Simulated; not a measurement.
# Zn2P2Yb, PBE: a self-consistent calculation at fixed positions

Program: an electronic-structure code (development build), plane waves with its own PAW datasets. The cell is strained, with displaced atoms. It was generated, and needn't be a real material.

## Input

Lengths are in Å, energies in eV and positions fractional. Keys for the starting density, mixing and convergence are left out.

```yaml
crystal:
  lattice:
    - [2.088237, 3.617255, 0.065357]
    - [-2.01885, 3.577194, 0.074447]
    - [-0.015194, 0.134907, 6.967556]
  atoms:
    - { symbol: Zn, position: [0.305201, 0.326855, 0.671658] }
    - { symbol: Zn, position: [0.691352, 0.648799, 0.380105] }
    - { symbol: P, position: [0.397367, 0.339759, 0.225527] }
    - { symbol: P, position: [0.686883, 0.650869, 0.783454] }
    - { symbol: Yb, position: [0.972537, 0.037521, 0.009304] }
kpoints:
  mp_grid: { grid: [5, 5, 3], shift: [0.0, 0.5, 0.0] }
magnetization:
  spin_polarized: false
scf:
  occupations: { method: fermi_dirac }
  lower_state_search: "off"
hamiltonian:
  pseudopotentials: { kind: paw }
  xc: pbe
basis:
  ecutwfc: 420
```

## Result

- Free energy: -21947.0036 eV per cell, -4389.4007 eV per atom (its zero depends on the PAW datasets)
- Energy extrapolated to zero smearing: -21946.9771 eV per cell
- Valence electrons: 58
- k-points at the start of the run: 38
- Spin: not polarised

Electrons near each atom are the smooth valence density's integral over a sphere (radii in Å: Zn 1.40, P 1.39, Yb 1.40). The spheres may overlap, only waves up to 11 Å⁻¹ are summed, and the values aren't ionic charges.

| Atom | Electrons |
|---|---|
| Zn 1 | 11.20 |
| Zn 2 | 11.07 |
| P 3 | 4.54 |
| P 4 | 4.59 |
| Yb 5 | 22.16 |

Long-wave Fourier components of the smooth valence density, as its integral over the cell times exp(-iG·r), in electrons:

| h k l | d, Å | Re | Im |
|---|---|---|---|
| 0 0 1 | 6.964 | 10.2 | 0.81 |
| 1 0 0 | 3.596 | 8.40 | 3.90 |
| 1 1 0 | 3.595 | 5.44 | -1.72 |
| 0 1 0 | 3.536 | 5.05 | -5.04 |
| 0 0 2 | 3.482 | 8.79 | -0.32 |
| 1 1 1 | 3.246 | 16.2 | -2.72 |
| 1 0 1 | 3.215 | 29.9 | 0.56 |
| 0 1 1 | 3.183 | 29.7 | -6.47 |
| 1 0 -1 | 3.176 | 10.1 | 1.66 |
| 1 1 -1 | 3.145 | 29.7 | 5.04 |
| 0 1 -1 | 3.124 | 13.5 | -4.25 |
| 1 1 2 | 2.551 | 29.7 | -6.39 |
| 1 0 2 | 2.521 | 3.55 | 4.44 |
| 0 1 2 | 2.510 | 4.26 | -2.54 |

This state isn't known to be the ground state.
